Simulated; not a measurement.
# Cu4Te8Cl4, a composed functional: a self-consistent calculation at fixed positions

Program: an electronic-structure code (development build), plane waves with its own PAW datasets. The cell is a known structure type with other elements put in, then strained and with its atoms displaced. It was generated, and needn't be a real material.

## Input

Lengths are in Å, energies in eV and positions fractional. Keys for the starting density, mixing and convergence are left out.

```yaml
crystal:
  lattice:
    - [8.095859, -0.117884, 0.098069]
    - [-0.069615, 4.853277, 0.017955]
    - [-2.623229, 0.080412, 10.62052]
  atoms:
    - { symbol: Cu, position: [0.546173, 0.131915, 0.242496] }
    - { symbol: Cu, position: [0.968235, 0.629493, 0.244895] }
    - { symbol: Cu, position: [0.472943, 0.858922, 0.748595] }
    - { symbol: Cu, position: [0.026258, 0.358577, 0.760528] }
    - { symbol: Te, position: [0.937463, 0.305235, 0.360479] }
    - { symbol: Te, position: [0.562556, 0.776868, 0.145099] }
    - { symbol: Te, position: [0.088593, 0.718664, 0.646768] }
    - { symbol: Te, position: [0.428971, 0.20381, 0.857322] }
    - { symbol: Cl, position: [0.303304, 0.894881, 0.39548] }
    - { symbol: Cl, position: [0.209333, 0.404724, 0.110878] }
    - { symbol: Cl, position: [0.704465, 0.120026, 0.627041] }
    - { symbol: Cl, position: [0.782732, 0.604814, 0.900869] }
    - { symbol: Te, position: [0.639103, 0.522147, 0.368865] }
    - { symbol: Te, position: [0.860588, 0.995082, 0.146025] }
    - { symbol: Te, position: [0.380454, 0.503588, 0.635113] }
    - { symbol: Te, position: [0.146656, 0.97353, 0.862617] }
kpoints:
  mp_grid: { grid: [3, 4, 2], shift: [0.0, 0.0, 0.0] }
magnetization:
  spin_polarized: false
scf:
  occupations: { method: fermi_dirac }
  lower_state_search: "off"
hamiltonian:
  pseudopotentials: { kind: paw }
  xc:
    exchange: { pbe: { weight: 1.0, kappa: 0.978, mu: 0.2613 } }
    correlation: lda
basis:
  ecutwfc: 420
```

## Result

- Free energy: -87774.1494 eV per cell, -5485.8843 eV per atom (its zero depends on the PAW datasets)
- Energy extrapolated to zero smearing: -87774.1460 eV per cell
- Valence electrons: 232
- k-points at the start of the run: 14
- Spin: not polarised

Electrons near each atom are the smooth valence density's integral over a sphere (radii in Å: Cu 1.40, Te 1.40, Cl 1.28). The spheres may overlap, only waves up to 11 Å⁻¹ are summed, and the values aren't ionic charges.

| Atom | Electrons |
|---|---|
| Cu 1 | 19.09 |
| Cu 2 | 19.34 |
| Cu 3 | 19.19 |
| Cu 4 | 18.84 |
| Te 5 | 14.53 |
| Te 6 | 14.55 |
| Te 7 | 14.38 |
| Te 8 | 14.47 |
| Cl 9 | 6.19 |
| Cl 10 | 6.20 |
| Cl 11 | 6.20 |
| Cl 12 | 6.20 |
| Te 13 | 14.22 |
| Te 14 | 14.38 |
| Te 15 | 14.33 |
| Te 16 | 14.35 |

Long-wave Fourier components of the smooth valence density, as its integral over the cell times exp(-iG·r), in electrons:

| h k l | d, Å | Re | Im |
|---|---|---|---|
| 0 0 1 | 10.651 | 1.78 | 0.34 |
| 1 0 0 | 7.881 | -3.19 | 0.89 |
| 1 0 -1 | 7.163 | -52.3 | 2.50 |
| 1 0 1 | 5.741 | 47.4 | -2.62 |
| 0 0 2 | 5.326 | -84.8 | -0.40 |
| 1 0 -2 | 4.969 | -2.04 | -7.55 |
| 0 1 0 | 4.852 | -1.75 | 5.01 |
| 0 1 1 | 4.429 | 26.0 | 1.87 |
| 0 1 -1 | 4.402 | 24.6 | -2.86 |
| 1 -1 0 | 4.181 | -29.1 | 1.41 |
| 1 1 0 | 4.084 | -23.4 | -4.04 |
| 1 -1 -1 | 4.073 | 28.0 | -0.61 |
| 1 0 2 | 4.009 | -0.24 | 1.58 |
| 2 0 -1 | 4.005 | -0.11 | -0.05 |

This state isn't known to be the ground state.
